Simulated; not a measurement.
# Fe2Cl2O2, RPBE: a self-consistent calculation at fixed positions

Program: an electronic-structure code (development build), plane waves with its own PAW datasets. The cell matches entry 2106381 of the Crystallography Open Database, at 0.973 times its volume per atom.

## Input

Lengths are in Å, energies in eV and positions fractional. Keys for the starting density, mixing and convergence are left out.

```yaml
crystal:
  lattice:
    - [3.74545, 0.0, 0.0]
    - [0.0, 7.844636, 0.0]
    - [0.0, 0.0, 3.271819]
  atoms:
    - { symbol: Fe, position: [0.25, 0.11568, 0.75] }
    - { symbol: Fe, position: [0.75, 0.88432, 0.25] }
    - { symbol: Cl, position: [0.25, 0.33003, 0.25] }
    - { symbol: Cl, position: [0.75, 0.66997, 0.75] }
    - { symbol: O, position: [0.25, 0.95168, 0.25] }
    - { symbol: O, position: [0.75, 0.04832, 0.75] }
kpoints:
  mp_grid: { grid: [5, 3, 6], shift: [0.0, 0.0, 0.0] }
magnetization:
  spin_polarized: false
scf:
  occupations: { method: fermi_dirac }
  lower_state_search: "off"
hamiltonian:
  pseudopotentials: { kind: paw }
  xc: rpbe
basis:
  ecutwfc: 420
```

## Result

- Free energy: -12275.0592 eV per cell, -2045.8432 eV per atom (its zero depends on the PAW datasets)
- Energy extrapolated to zero smearing: -12274.9064 eV per cell
- Valence electrons: 58
- k-points at the start of the run: 24
- Spin: not polarised

Electrons near each atom are the smooth valence density's integral over a sphere (radii in Å: Fe 1.40, Cl 1.28, O 0.95). The spheres may overlap, only waves up to 11 Å⁻¹ are summed, and the values aren't ionic charges.

| Atom | Electrons |
|---|---|
| Fe 1 | 15.99 |
| Fe 2 | 15.99 |
| Cl 3 | 6.20 |
| Cl 4 | 6.20 |
| O 5 | 5.64 |
| O 6 | 5.64 |

Long-wave Fourier components of the smooth valence density, as its integral over the cell times exp(-iG·r), in electrons:

| h k l | d, Å | Re | Im |
|---|---|---|---|
| 0 1 0 | 7.845 | 27.3 | 0.00 |
| 0 2 0 | 3.922 | 6.17 | 0.00 |
| 1 1 0 | 3.380 | -20.2 | 0.00 |
| 1 -1 0 | 3.380 | 20.2 | 0.00 |
| 0 1 1 | 3.020 | 11.5 | 0.00 |
| 0 1 -1 | 3.020 | -11.5 | 0.00 |
| 1 2 0 | 2.709 | -11.6 | 0.00 |
| 1 -2 0 | 2.709 | 11.6 | 0.00 |
| 0 3 0 | 2.615 | -1.46 | 0.00 |
| 0 2 1 | 2.513 | 28.9 | 0.00 |
| 0 2 -1 | 2.513 | -28.9 | 0.00 |
| 1 0 1 | 2.464 | 7.51 | 0.00 |
| 1 0 -1 | 2.464 | -7.51 | 0.00 |
| 1 1 1 | 2.351 | 9.64 | 0.00 |

This state isn't known to be the ground state.
